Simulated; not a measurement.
# Ca8O2Sb4, r2SCAN: a self-consistent calculation at fixed positions

Program: an electronic-structure code (development build), plane waves with its own PAW datasets. The cell is a slab in vacuum. It was generated, and needn't be a real material.

## Input

Lengths are in Å, energies in eV and positions fractional. Keys for the starting density, mixing and convergence are left out.

```yaml
crystal:
  lattice:
    - [10.585714, 0.0, 0.0]
    - [3.142521, 8.323372, 0.0]
    - [0.0, 0.0, 20.81653343]
  atoms:
    - { symbol: Ca, position: [0.400368, 0.02553, 0.42360818] }
    - { symbol: Ca, position: [0.017871, 0.045794, 0.52240021] }
    - { symbol: Ca, position: [0.708578, 0.992977, 0.47588114] }
    - { symbol: Ca, position: [0.288145, 0.057283, 0.57402568] }
    - { symbol: Ca, position: [0.102458, 0.363688, 0.44247197] }
    - { symbol: Ca, position: [0.707345, 0.362271, 0.54567281] }
    - { symbol: Ca, position: [0.306678, 0.710744, 0.48352904] }
    - { symbol: Ca, position: [0.920144, 0.731359, 0.59167073] }
    - { symbol: O, position: [0.180758, 0.006322, 0.46328913] }
    - { symbol: O, position: [0.787227, 0.063137, 0.54996726] }
    - { symbol: Sb, position: [0.964626, 0.74268, 0.42868572] }
    - { symbol: Sb, position: [0.562894, 0.780767, 0.53202542] }
    - { symbol: Sb, position: [0.826216, 0.256362, 0.40832928] }
    - { symbol: Sb, position: [0.420159, 0.302187, 0.50808518] }
kpoints:
  mp_grid: { grid: [2, 2, 1], shift: [0.5, 0.0, 0.0] }
magnetization:
  spin_polarized: false
scf:
  occupations: { method: fermi_dirac }
  lower_state_search: "off"
hamiltonian:
  pseudopotentials: { kind: paw }
  xc: r2scan
efield:
  axis: 3
  dipole_correction: true
basis:
  ecutwfc: 500
```

## Result

- Free energy: -41712.0766 eV per cell, -2979.4340 eV per atom (its zero depends on the PAW datasets)
- Energy extrapolated to zero smearing: -41711.9427 eV per cell
- Valence electrons: 152
- k-points at the start of the run: 2
- Spin: not polarised

Electrons near each atom are the smooth valence density's integral over a sphere (radii in Å: Ca 1.40, O 0.95, Sb 1.40). The spheres may overlap, only waves up to 11 Å⁻¹ are summed, and the values aren't ionic charges.

| Atom | Electrons |
|---|---|
| Ca 1 | 8.41 |
| Ca 2 | 8.66 |
| Ca 3 | 8.82 |
| Ca 4 | 8.36 |
| Ca 5 | 8.28 |
| Ca 6 | 8.32 |
| Ca 7 | 8.31 |
| Ca 8 | 8.22 |
| O 9 | 5.61 |
| O 10 | 5.64 |
| Sb 11 | 13.06 |
| Sb 12 | 13.16 |
| Sb 13 | 13.01 |
| Sb 14 | 13.12 |

Long-wave Fourier components of the smooth valence density, as its integral over the cell times exp(-iG·r), in electrons:

| h k l | d, Å | Re | Im |
|---|---|---|---|
| 0 0 1 | 20.817 | -140 | -6.99 |
| 0 0 2 | 10.408 | 109 | 11.2 |
| 1 0 0 | 9.903 | 5.73 | 7.80 |
| 1 0 1 | 8.943 | -2.62 | -13.7 |
| 1 0 -1 | 8.943 | -2.68 | 1.96 |
| 0 1 0 | 8.323 | 28.1 | -4.84 |
| 1 1 0 | 7.891 | 0.08 | 2.52 |
| 0 1 1 | 7.729 | -32.3 | 5.37 |
| 0 1 -1 | 7.729 | -20.3 | 3.18 |
| 1 1 1 | 7.378 | -0.01 | -4.27 |
| 1 1 -1 | 7.378 | -1.20 | -1.06 |
| 1 0 2 | 7.175 | -3.67 | 15.0 |
| 1 0 -2 | 7.175 | -6.69 | -13.2 |
| 0 0 3 | 6.939 | -68.7 | -11.2 |

This state isn't known to be the ground state.
